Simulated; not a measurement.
# Ba2I2F2, r2SCAN: a self-consistent calculation at fixed positions

Program: an electronic-structure code (development build), plane waves with its own PAW datasets. The cell is a crystal's, with a point defect. It was generated, and needn't be a real material.

## Input

Lengths are in Å, energies in eV and positions fractional. Keys for the starting density, mixing and convergence are left out.

```yaml
crystal:
  lattice:
    - [4.785849, -0.006712, 0.003937]
    - [-0.006712, 4.796138, -0.015273]
    - [0.006736, -0.026129, 8.222677]
  atoms:
    - { symbol: Ba, position: [0.190452, 0.232463, 0.169897] }
    - { symbol: I, position: [0.738617, 0.749271, 0.825671] }
    - { symbol: Ba, position: [0.256942, 0.291794, 0.647738] }
    - { symbol: I, position: [0.746952, 0.75643, 0.351275] }
    - { symbol: F, position: [0.760741, 0.269973, 0.00724] }
    - { symbol: F, position: [0.238198, 0.76389, 0.981609] }
kpoints:
  mp_grid: { grid: [4, 4, 3], shift: [0.5, 0.0, 0.5] }
magnetization:
  spin_polarized: false
scf:
  occupations: { method: fermi_dirac }
  lower_state_search: "off"
hamiltonian:
  pseudopotentials: { kind: paw }
  xc: r2scan
basis:
  ecutwfc: 500
```

## Result

- Free energy: -28612.8445 eV per cell, -4768.8074 eV per atom (its zero depends on the PAW datasets)
- Energy extrapolated to zero smearing: -28612.8443 eV per cell
- Valence electrons: 68
- k-points at the start of the run: 24
- Spin: not polarised

Electrons near each atom are the smooth valence density's integral over a sphere (radii in Å: Ba 1.40, I 1.40, F 0.96). The spheres may overlap, only waves up to 11 Å⁻¹ are summed, and the values aren't ionic charges.

| Atom | Electrons |
|---|---|
| Ba 1 | 7.31 |
| I 2 | 15.09 |
| Ba 3 | 7.27 |
| I 4 | 15.13 |
| F 5 | 6.70 |
| F 6 | 6.69 |

Long-wave Fourier components of the smooth valence density, as the integral over the cell of the density times exp(-iG·r), in electrons:

| h k l | d, Å | Re | Im |
|---|---|---|---|
| 0 0 1 | 8.223 | 10.8 | 1.31 |
| 0 1 0 | 4.796 | -0.65 | 15.6 |
| 1 0 0 | 4.786 | 1.66 | 15.7 |
| 0 1 -1 | 4.154 | 3.31 | 0.70 |
| 1 0 1 | 4.139 | 1.44 | -3.49 |
| 1 0 -1 | 4.133 | 1.94 | 1.50 |
| 0 1 1 | 4.131 | -2.23 | -3.27 |
| 0 0 2 | 4.111 | -3.16 | 13.4 |
| 1 -1 0 | 3.392 | 18.6 | 2.11 |
| 1 1 0 | 3.383 | -18.2 | -2.52 |
| 1 -1 1 | 3.142 | -13.1 | -1.08 |
| 1 1 -1 | 3.132 | 14.9 | -2.78 |
| 0 1 -2 | 3.131 | 26.6 | -7.45 |
| 1 -1 -1 | 3.130 | -13.4 | -1.53 |

This state isn't known to be the ground state.
